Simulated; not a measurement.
# IAs4N6K, r2SCAN: a self-consistent calculation at fixed positions

Program: an electronic-structure code (development build), plane waves with its own PAW datasets. The cell is a known structure type with other elements put in, then strained and with its atoms displaced. It was generated, and needn't be a real material.

## Input

Lengths are in Å, energies in eV and positions fractional. Keys for the starting density, mixing and convergence are left out.

```yaml
crystal:
  lattice:
    - [2.593649, 4.477125, 0.034148]
    - [-2.656387, 4.513348, 0.052467]
    - [-0.031831, 0.086892, 9.040109]
  atoms:
    - { symbol: I, position: [0.005068, 0.983504, 0.004478] }
    - { symbol: As, position: [0.345209, 0.336379, 0.220086] }
    - { symbol: As, position: [0.683329, 0.675998, 0.202958] }
    - { symbol: As, position: [0.347946, 0.309199, 0.770563] }
    - { symbol: As, position: [0.668632, 0.667793, 0.780036] }
    - { symbol: "N", position: [0.509017, 0.488643, 0.329018] }
    - { symbol: "N", position: [0.485282, 0.013809, 0.323171] }
    - { symbol: "N", position: [0.003296, 0.520797, 0.304176] }
    - { symbol: "N", position: [0.019978, 0.495617, 0.671168] }
    - { symbol: "N", position: [0.506281, 0.992958, 0.670237] }
    - { symbol: "N", position: [0.500247, 0.522084, 0.668632] }
    - { symbol: K, position: [0.016362, 0.983378, 0.505415] }
kpoints:
  mp_grid: { grid: [4, 4, 2], shift: [0.5, 0.0, 0.5] }
magnetization:
  spin_polarized: false
scf:
  occupations: { method: fermi_dirac }
  lower_state_search: "off"
hamiltonian:
  pseudopotentials: { kind: paw }
  xc: r2scan
basis:
  ecutwfc: 500
```

## Result

- Free energy: -30827.8449 eV per cell, -2568.9871 eV per atom (its zero depends on the PAW datasets)
- Energy extrapolated to zero smearing: -30827.7119 eV per cell
- Valence electrons: 116
- k-points at the start of the run: 16
- Spin: not polarised

Electrons near each atom are the smooth valence density's integral over a sphere (radii in Å: I 1.40, As 1.40, N 1.02, K 1.40). The spheres may overlap, only waves up to 11 Å⁻¹ are summed, and the values aren't ionic charges.

| Atom | Electrons |
|---|---|
| I 1 | 15.05 |
| As 2 | 15.68 |
| As 3 | 14.95 |
| As 4 | 15.39 |
| As 5 | 15.27 |
| N 6 | 4.84 |
| N 7 | 4.92 |
| N 8 | 5.13 |
| N 9 | 4.95 |
| N 10 | 5.08 |
| N 11 | 4.91 |
| K 12 | 7.84 |

Long-wave Fourier components of the smooth valence density, as its integral over the cell times exp(-iG·r), in electrons:

| h k l | d, Å | Re | Im |
|---|---|---|---|
| 0 0 1 | 9.039 | 5.76 | -0.10 |
| 0 1 0 | 4.561 | -10.8 | 2.38 |
| 0 0 2 | 4.519 | -39.2 | -5.95 |
| 1 0 0 | 4.506 | -13.4 | 0.07 |
| 1 1 0 | 4.494 | -14.3 | 2.78 |
| 0 1 1 | 4.098 | 5.67 | 3.30 |
| 1 1 1 | 4.055 | 6.97 | -0.86 |
| 0 1 -1 | 4.046 | 4.91 | 0.99 |
| 1 0 1 | 4.039 | 6.28 | 0.85 |
| 1 0 -1 | 4.027 | 5.74 | 4.15 |
| 1 1 -1 | 3.994 | 1.52 | -0.17 |
| 0 1 2 | 3.236 | 39.4 | 4.19 |
| 1 1 2 | 3.218 | 40.5 | -0.12 |
| 1 0 2 | 3.197 | 39.1 | -0.94 |

This state isn't known to be the ground state.
